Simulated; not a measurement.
# Sr2RuO4, PBE: a self-consistent calculation at fixed positions

Program: an electronic-structure code (development build), plane waves with its own PAW datasets. The cell is strained, with displaced atoms. It was generated, and needn't be a real material.

## Input

Lengths are in Å, energies in eV and positions fractional. Keys for the starting density, mixing and convergence are left out.

```yaml
crystal:
  lattice:
    - [-0.001378, 3.914457, -0.012908]
    - [3.954036, -0.001378, 0.008868]
    - [1.96178, 1.977718, -6.41092]
  atoms:
    - { symbol: Sr, position: [0.319067, 0.327932, 0.312939] }
    - { symbol: Sr, position: [0.663109, 0.608855, 0.722137] }
    - { symbol: Ru, position: [0.014812, 0.91761, 0.023377] }
    - { symbol: O, position: [0.505436, 0.006681, 0.992224] }
    - { symbol: O, position: [0.010939, 0.467601, 0.009494] }
    - { symbol: O, position: [0.151516, 0.169138, 0.64717] }
    - { symbol: O, position: [0.856607, 0.864754, 0.328198] }
kpoints:
  mp_grid: { grid: [5, 5, 3], shift: [0.5, 0.5, 0.5] }
magnetization:
  spin_polarized: false
scf:
  occupations: { method: fermi_dirac }
  lower_state_search: "off"
hamiltonian:
  pseudopotentials: { kind: paw }
  xc: pbe
basis:
  ecutwfc: 420
```

## Result

- Free energy: -15240.3763 eV per cell, -2177.1966 eV per atom (its zero depends on the PAW datasets)
- Energy extrapolated to zero smearing: -15240.2980 eV per cell
- Valence electrons: 60
- k-points at the start of the run: 38
- Spin: not polarised

Electrons near each atom are the smooth valence density's integral over a sphere (radii in Å: Sr 1.40, Ru 1.40, O 0.95). The spheres may overlap, only waves up to 11 Å⁻¹ are summed, and the values aren't ionic charges.

| Atom | Electrons |
|---|---|
| Sr 1 | 8.23 |
| Sr 2 | 8.08 |
| Ru 3 | 15.79 |
| O 4 | 5.72 |
| O 5 | 5.76 |
| O 6 | 5.61 |
| O 7 | 5.63 |

Long-wave Fourier components of the smooth valence density, as its integral over the cell times exp(-iG·r), in electrons:

| h k l | d, Å | Re | Im |
|---|---|---|---|
| 0 0 1 | 6.409 | 14.5 | -2.05 |
| 0 1 0 | 3.783 | 8.42 | 2.17 |
| 0 1 1 | 3.773 | 7.82 | 2.77 |
| 1 0 1 | 3.751 | 5.97 | -2.67 |
| 1 0 0 | 3.737 | 11.7 | -1.74 |
| 0 0 2 | 3.204 | 6.61 | -1.81 |
| 0 1 -1 | 2.909 | 6.45 | 8.28 |
| 1 0 2 | 2.896 | 7.48 | -6.97 |
| 0 1 2 | 2.896 | 8.77 | 1.36 |
| 1 0 -1 | 2.877 | 8.91 | 3.15 |
| 1 -1 0 | 2.783 | 15.7 | -4.48 |
| 1 1 1 | 2.781 | 16.7 | 3.02 |
| 1 -1 1 | 2.560 | -7.02 | -5.07 |
| 1 1 2 | 2.553 | -7.12 | 0.73 |

This state isn't known to be the ground state.
